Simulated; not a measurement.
# W2O4, r2SCAN +U with spin-orbit coupling: a self-consistent calculation at fixed positions

Program: an electronic-structure code (development build), plane waves with its own PAW datasets. The cell is a known structure type with other elements put in, at an estimated volume. It was generated, and needn't be a real material.

## Input

Lengths are in Å, energies in eV and positions fractional. Keys for the starting density, mixing and convergence are left out.

```yaml
crystal:
  lattice:
    - [4.64431263, 0.0, 0.0]
    - [0.0, 4.64431263, 0.0]
    - [0.0, 0.0, 3.0529467]
  atoms:
    - { symbol: W, position: [0.0, 0.0, 0.0] }
    - { symbol: W, position: [0.5, 0.5, 0.5] }
    - { symbol: O, position: [0.304, 0.304, 0.0] }
    - { symbol: O, position: [0.696, 0.696, 0.0] }
    - { symbol: O, position: [0.804, 0.196, 0.5] }
    - { symbol: O, position: [0.196, 0.804, 0.5] }
kpoints:
  mp_grid: { grid: [4, 4, 6], shift: [0.0, 0.0, 0.5] }
magnetization:
  noncollinear: true
  spin_orbit: true
scf:
  occupations: { method: gaussian, width: 0.0371 }
hamiltonian:
  pseudopotentials: { kind: paw_fr }
  xc: r2scan
  hubbard:
    projectors: all-electron-ortho-atomic
    sites: [{ species: W, l: d, u_eff: 3.08 }]
basis:
  ecutwfc: 500
```

## Result

- Free energy: -23013.9387 eV per cell, -3835.6564 eV per atom (its zero depends on the PAW datasets)
- Energy extrapolated to zero smearing: -23013.9387 eV per cell
- Valence electrons: 52
- k-points at the start of the run: 18
- Spin: spinor wavefunctions, with every site's spin moment under 0.01 μB

Electrons near each atom are the smooth valence density's integral over a sphere (radii in Å: W 1.40, O 0.95). The spheres may overlap, only waves up to 11 Å⁻¹ are summed, and the values aren't ionic charges.

| Atom | Electrons |
|---|---|
| W 1 | 13.04 |
| W 2 | 13.04 |
| O 3 | 5.91 |
| O 4 | 5.91 |
| O 5 | 5.91 |
| O 6 | 5.91 |

Eigenvalues of the Hubbard occupation matrices (spin and orbital together):

- W 1 5d: 0.21 0.21 0.26 0.26 0.31 0.31 0.34 0.34 0.90 0.90
- W 2 5d: 0.21 0.21 0.26 0.26 0.31 0.31 0.34 0.34 0.90 0.90

Long-wave Fourier components of the smooth valence density, as its integral over the cell times exp(-iG·r), in electrons:

| h k l | d, Å | Re | Im |
|---|---|---|---|
| 1 1 0 | 3.284 | 17.8 | 0.00 |
| 1 -1 0 | 3.284 | 17.8 | 0.00 |
| 0 1 1 | 2.551 | 6.65 | 0.00 |
| 0 1 -1 | 2.551 | 6.65 | 0.00 |
| 1 0 1 | 2.551 | 6.65 | 0.00 |
| 1 0 -1 | 2.551 | 6.65 | 0.00 |
| 0 2 0 | 2.322 | -0.99 | 0.00 |
| 2 0 0 | 2.322 | -0.99 | 0.00 |
| 1 1 1 | 2.236 | -12.4 | 0.00 |
| 1 1 -1 | 2.236 | -12.4 | 0.00 |
| 1 -1 1 | 2.236 | 12.4 | 0.00 |
| 1 -1 -1 | 2.236 | 12.4 | 0.00 |
| 1 2 0 | 2.077 | 7.95 | 0.00 |
| 1 -2 0 | 2.077 | -7.95 | 0.00 |

A later search on this cell and these settings reached a state 274 meV per atom lower, so the state above isn't the ground state.
